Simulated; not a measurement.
# IrO6Ba2Yb, PBE: a self-consistent calculation at fixed positions

Program: an electronic-structure code (development build), plane waves with its own PAW datasets. The cell is a known structure type with other elements put in, then strained and with its atoms displaced. It was generated, and needn't be a real material.

## Input

Lengths are in Å, energies in eV and positions fractional. Keys for the starting density, mixing and convergence are left out.

```yaml
crystal:
  lattice:
    - [0.001816, 4.133826, 4.232046]
    - [4.17515, -0.082108, 4.31597]
    - [4.088465, 4.131066, 0.004576]
  atoms:
    - { symbol: Ir, position: [0.484336, 0.501556, 0.510143] }
    - { symbol: O, position: [0.742128, 0.251798, 0.265591] }
    - { symbol: O, position: [0.261737, 0.735051, 0.272435] }
    - { symbol: O, position: [0.277497, 0.759906, 0.72138] }
    - { symbol: O, position: [0.758233, 0.282232, 0.707375] }
    - { symbol: O, position: [0.250126, 0.277376, 0.740265] }
    - { symbol: O, position: [0.719635, 0.733021, 0.260354] }
    - { symbol: Ba, position: [0.263749, 0.236291, 0.224338] }
    - { symbol: Ba, position: [0.726726, 0.750186, 0.757882] }
    - { symbol: Yb, position: [0.979281, 0.997673, 0.021599] }
kpoints:
  mp_grid: { grid: [4, 4, 4], shift: [0.0, 0.0, 0.0] }
magnetization:
  spin_polarized: false
scf:
  occupations: { method: fermi_dirac, width: 0.079 }
  lower_state_search: "off"
hamiltonian:
  pseudopotentials: { kind: paw }
  xc: pbe
basis:
  ecutwfc: 420
```

## Result

- Free energy: -41041.0911 eV per cell, -4104.1091 eV per atom (its zero depends on the PAW datasets)
- Energy extrapolated to zero smearing: -41040.9633 eV per cell
- Valence electrons: 97
- k-points at the start of the run: 36
- Spin: not polarised

Electrons near each atom are the smooth valence density's integral over a sphere (radii in Å: Ir 1.40, O 0.95, Ba 1.40, Yb 1.40). The spheres may overlap, only waves up to 11 Å⁻¹ are summed, and the values aren't ionic charges.

| Atom | Electrons |
|---|---|
| Ir 1 | 16.59 |
| O 2 | 5.69 |
| O 3 | 5.70 |
| O 4 | 5.68 |
| O 5 | 5.66 |
| O 6 | 5.66 |
| O 7 | 5.67 |
| Ba 8 | 7.38 |
| Ba 9 | 7.37 |
| Yb 10 | 22.35 |

Long-wave Fourier components of the smooth valence density, as its integral over the cell times exp(-iG·r), in electrons:

| h k l | d, Å | Re | Im |
|---|---|---|---|
| 0 1 0 | 4.936 | 4.53 | 0.56 |
| 1 1 1 | 4.809 | 3.82 | -0.26 |
| 1 0 0 | 4.808 | 2.92 | 1.29 |
| 0 0 1 | 4.801 | 3.58 | -2.01 |
| 1 1 0 | 4.270 | 31.0 | 0.19 |
| 1 0 1 | 4.172 | 31.3 | 0.13 |
| 0 1 1 | 4.130 | 31.0 | -4.58 |
| 0 1 -1 | 3.012 | 24.4 | 3.51 |
| 1 2 1 | 3.000 | 24.2 | 1.35 |
| 1 -1 0 | 2.965 | 23.4 | 4.27 |
| 2 1 1 | 2.957 | 23.6 | 3.13 |
| 1 0 -1 | 2.938 | 22.7 | 4.58 |
| 1 1 2 | 2.906 | 23.1 | -0.66 |
| 1 2 0 | 2.595 | 8.60 | 1.99 |

This state isn't known to be the ground state.
